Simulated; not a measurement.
# Mn2F4, PBEsol +U with spin-orbit coupling: a self-consistent calculation at fixed positions

Program: an electronic-structure code (development build), plane waves with its own PAW datasets. The cell is strained, with displaced atoms. It was generated, and needn't be a real material.

## Input

Lengths are in Å, energies in eV and positions fractional. Keys for the starting density, mixing and convergence are left out.

```yaml
crystal:
  lattice:
    - [5.021921, 0.029378, 0.004001]
    - [0.029378, 5.005387, 0.008376]
    - [0.002717, 0.005689, 3.370432]
  atoms:
    - { symbol: Mn, position: [0.996703, 0.003517, 0.004667], spin: 4.5, spin_axis: [0.00081, 0.00169, 1.0] }
    - { symbol: Mn, position: [0.484779, 0.489912, 0.483355], spin: -4.5, spin_axis: [0.00081, 0.00169, 1.0] }
    - { symbol: F, position: [0.315088, 0.312987, 0.019881] }
    - { symbol: F, position: [0.197824, 0.811679, 0.488458] }
    - { symbol: F, position: [0.696653, 0.682749, 0.985237] }
    - { symbol: F, position: [0.806949, 0.21138, 0.503766] }
kpoints:
  mp_grid: { grid: [4, 4, 5], shift: [0.0, 0.5, 0.0] }
magnetization:
  noncollinear: true
  spin_orbit: true
scf:
  occupations: { method: fermi_dirac }
hamiltonian:
  pseudopotentials: { kind: paw_fr }
  xc: pbesol
  hubbard:
    projectors: all-electron-ortho-atomic
    sites: [{ species: Mn, l: d, u: 7.57, j: 0.62 }]
basis:
  ecutwfc: 420
```

## Result

- Free energy: -10940.1284 eV per cell, -1823.3547 eV per atom (its zero depends on the PAW datasets)
- Energy extrapolated to zero smearing: -10940.1284 eV per cell
- Valence electrons: 58
- k-points at the start of the run: 80
- Spin: spinor wavefunctions
- Total spin moment of the cell: about (0.0, 0.0, 0.0) μB

Electrons near each atom are the smooth valence density's integral over a sphere (radii in Å: Mn 1.40, F 0.96). The spheres may overlap, only waves up to 11 Å⁻¹ are summed, and the values aren't ionic charges. The spin moments are the program's own, under a smooth weight round each atom that overlaps its neighbours', so an atom can show some of a neighbour's spin and they needn't add up to the total.

| Atom | Electrons | Spin moment (x, y, z), μB |
|---|---|---|
| Mn 1 | 13.79 | 0.00, 0.01, 4.38 |
| Mn 2 | 14.01 | 0.00, -0.01, -4.38 |
| F 3 | 6.73 | 0.00, 0.00, -0.23 |
| F 4 | 6.71 | 0.00, 0.00, 0.09 |
| F 5 | 6.70 | 0.00, 0.00, -0.09 |
| F 6 | 6.71 | 0.00, 0.00, 0.07 |

Eigenvalues of the Hubbard occupation matrices (spin and orbital together):

- Mn 1 3d: 0.01 0.01 0.02 0.05 0.05 1.00 1.00 1.00 1.00 1.00
- Mn 2 3d: 0.01 0.01 0.02 0.05 0.06 0.99 1.00 1.00 1.00 1.00

Long-wave Fourier components of the smooth valence density, as its integral over the cell times exp(-iG·r), in electrons:

| h k l | d, Å | Re | Im |
|---|---|---|---|
| 1 0 0 | 5.022 | -0.32 | -0.80 |
| 0 1 0 | 5.005 | -1.16 | -1.41 |
| 1 1 0 | 3.566 | 25.5 | 0.90 |
| 1 -1 0 | 3.524 | 24.6 | -0.31 |
| 0 0 1 | 3.370 | -0.01 | -1.93 |
| 1 0 1 | 2.801 | 10.6 | 2.10 |
| 0 1 1 | 2.800 | 11.5 | 1.29 |
| 1 0 -1 | 2.796 | 13.9 | 0.58 |
| 0 1 -1 | 2.791 | 12.8 | -0.06 |
| 2 0 0 | 2.511 | 3.50 | 2.90 |
| 0 2 0 | 2.503 | 3.83 | 1.73 |
| 1 1 1 | 2.454 | -15.4 | -1.80 |
| 1 1 -1 | 2.445 | -17.1 | 0.89 |
| 1 -1 -1 | 2.437 | 17.4 | 1.25 |

This state isn't known to be the ground state.
